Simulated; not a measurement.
# PtF6Pd, a composed functional: a self-consistent calculation at fixed positions

Program: an electronic-structure code (development build), plane waves with its own PAW datasets. The cell is a known structure type with other elements put in, then strained and with its atoms displaced. It was generated, and needn't be a real material. It carries a charge of +1 e.

## Input

Lengths are in Å, energies in eV and positions fractional. Keys for the starting density, mixing and convergence are left out.

```yaml
crystal:
  lattice:
    - [2.463015, 4.226113, 0.19667]
    - [-2.512847, 4.254884, 0.14143]
    - [0.06771, -2.64643, 4.317745]
  atoms:
    - { symbol: Pt, position: [0.016483, 0.004183, 0.006189] }
    - { symbol: F, position: [0.214757, 0.657394, 0.748707] }
    - { symbol: F, position: [0.87738, 0.234353, 0.733509] }
    - { symbol: F, position: [0.640402, 0.889145, 0.752933] }
    - { symbol: F, position: [0.743609, 0.378305, 0.237343] }
    - { symbol: F, position: [0.133585, 0.763273, 0.255319] }
    - { symbol: F, position: [0.37964, 0.117474, 0.265514] }
    - { symbol: Pd, position: [0.490591, 0.519453, 0.507029] }
kpoints:
  mp_grid: { grid: [3, 3, 2], shift: [0, 0, 0] }
magnetization:
  spin_polarized: false
scf:
  occupations: { method: fermi_dirac }
hamiltonian:
  pseudopotentials: { kind: paw }
  xc: { exchange: pbe, correlation: pbe, exx: { coeff: 0.208 } }
total_charge: 1
basis:
  ecutwfc: 420
```

## Result

The hybrid ran on the mesh above. Its free energy and density were then corrected to a 4×4×4 mesh, by adding the change that a PBE run showed between the two meshes.

- Free energy: -24345.1892 eV per cell, -3043.1487 eV per atom (its zero depends on the PAW datasets)
- Valence electrons: 77
- k-points at the start of the run: 10
- Spin: not polarised

Electrons near each atom are the smooth valence density's integral over a sphere (radii in Å: Pt 1.40, F 0.96, Pd 1.40). The spheres may overlap, only waves up to 11 Å⁻¹ are summed, and the values aren't ionic charges.

| Atom | Electrons |
|---|---|
| Pt 1 | 18.25 |
| F 2 | 6.93 |
| F 3 | 6.80 |
| F 4 | 6.74 |
| F 5 | 6.81 |
| F 6 | 6.85 |
| F 7 | 6.75 |
| Pd 8 | 17.80 |

Long-wave Fourier components of the smooth valence density, as the integral over the cell of the density times exp(-iG·r), in electrons:

| h k l | d, Å | Re | Im |
|---|---|---|---|
| 0 0 1 | 4.419 | -1.43 | 0.11 |
| 1 0 0 | 4.133 | 0.57 | -1.74 |
| 0 1 0 | 4.127 | 2.14 | 1.99 |
| 1 1 -1 | 3.939 | 1.68 | -0.65 |
| 1 1 0 | 3.704 | 30.9 | -1.52 |
| 0 1 -1 | 3.581 | 28.9 | -1.62 |
| 1 0 -1 | 3.491 | 29.4 | -1.06 |
| 1 0 1 | 2.697 | 14.9 | 1.42 |
| 0 1 1 | 2.655 | 14.5 | -0.81 |
| 1 1 -2 | 2.512 | 15.1 | 1.19 |
| 1 -1 0 | 2.487 | 3.94 | -0.57 |
| 1 2 -1 | 2.467 | 5.75 | -1.78 |
| 2 1 -1 | 2.439 | 4.85 | -1.26 |
| 1 1 1 | 2.333 | -2.53 | -0.66 |

This state isn't known to be the ground state.
